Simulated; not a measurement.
# F4V2, r2SCAN +U: a self-consistent calculation at fixed positions

Program: an electronic-structure code (development build), plane waves with its own PAW datasets. The cell matches entry 1536149 of the Crystallography Open Database, at 1.013 times its volume per atom.

## Input

Lengths are in Å, energies in eV and positions fractional. Keys for the starting density, mixing and convergence are left out.

```yaml
crystal:
  lattice:
    - [4.82413855, 0.0, 0.0]
    - [0.0, 4.82413855, 0.0]
    - [0.0, 0.0, 3.24923761]
  atoms:
    - { symbol: F, position: [0.305, 0.305, 0.0] }
    - { symbol: F, position: [0.195, 0.805, 0.5] }
    - { symbol: F, position: [0.695, 0.695, 0.0] }
    - { symbol: F, position: [0.805, 0.195, 0.5] }
    - { symbol: V, position: [0.0, 0.0, 0.0], spin: 2.0 }
    - { symbol: V, position: [0.5, 0.5, 0.5], spin: 2.0 }
kpoints:
  mp_grid: { grid: [4, 4, 6], shift: [0.0, 0.0, 0.5] }
magnetization:
  spin_polarized: true
scf:
  occupations: { method: fermi_dirac, width: 0.0102 }
hamiltonian:
  pseudopotentials: { kind: paw }
  xc: r2scan
  hubbard:
    projectors: all-electron-ortho-atomic
    sites: [{ species: V, l: d, u_eff: 1.34 }]
basis:
  ecutwfc: 500
```

## Result

- Free energy: -9079.1526 eV per cell, -1513.1921 eV per atom (its zero depends on the PAW datasets)
- Energy extrapolated to zero smearing: -9079.1526 eV per cell
- Valence electrons: 54
- k-points at the start of the run: 18
- Spin: collinear
- Total spin moment of the cell: about 6.0 μB

Electrons near each atom are the smooth valence density's integral over a sphere (radii in Å: F 0.96, V 1.40). The spheres may overlap, only waves up to 11 Å⁻¹ are summed, and the values aren't ionic charges. The spin moments are the program's own, from other spheres that don't overlap.

| Atom | Electrons | Spin moment, μB |
|---|---|---|
| F 1 | 6.78 | 0.03 |
| F 2 | 6.78 | 0.03 |
| F 3 | 6.78 | 0.03 |
| F 4 | 6.78 | 0.03 |
| V 5 | 12.17 | 2.29 |
| V 6 | 12.17 | 2.29 |

Long-wave Fourier components of the smooth valence density, as its integral over the cell times exp(-iG·r), in electrons:

| h k l | d, Å | Re | Im |
|---|---|---|---|
| 1 1 0 | 3.411 | 20.7 | 0.00 |
| 1 -1 0 | 3.411 | 20.7 | 0.00 |
| 0 1 1 | 2.695 | 8.54 | 0.00 |
| 0 1 -1 | 2.695 | 8.54 | 0.00 |
| 1 0 1 | 2.695 | 8.54 | 0.00 |
| 1 0 -1 | 2.695 | 8.54 | 0.00 |
| 0 2 0 | 2.412 | -0.47 | 0.00 |
| 2 0 0 | 2.412 | -0.47 | 0.00 |
| 1 1 1 | 2.353 | -16.6 | 0.00 |
| 1 1 -1 | 2.353 | -16.6 | 0.00 |
| 1 -1 1 | 2.353 | 16.6 | 0.00 |
| 1 -1 -1 | 2.353 | 16.6 | 0.00 |
| 1 2 0 | 2.157 | 10.4 | 0.00 |
| 1 -2 0 | 2.157 | -10.4 | 0.00 |

This state isn't known to be the ground state.
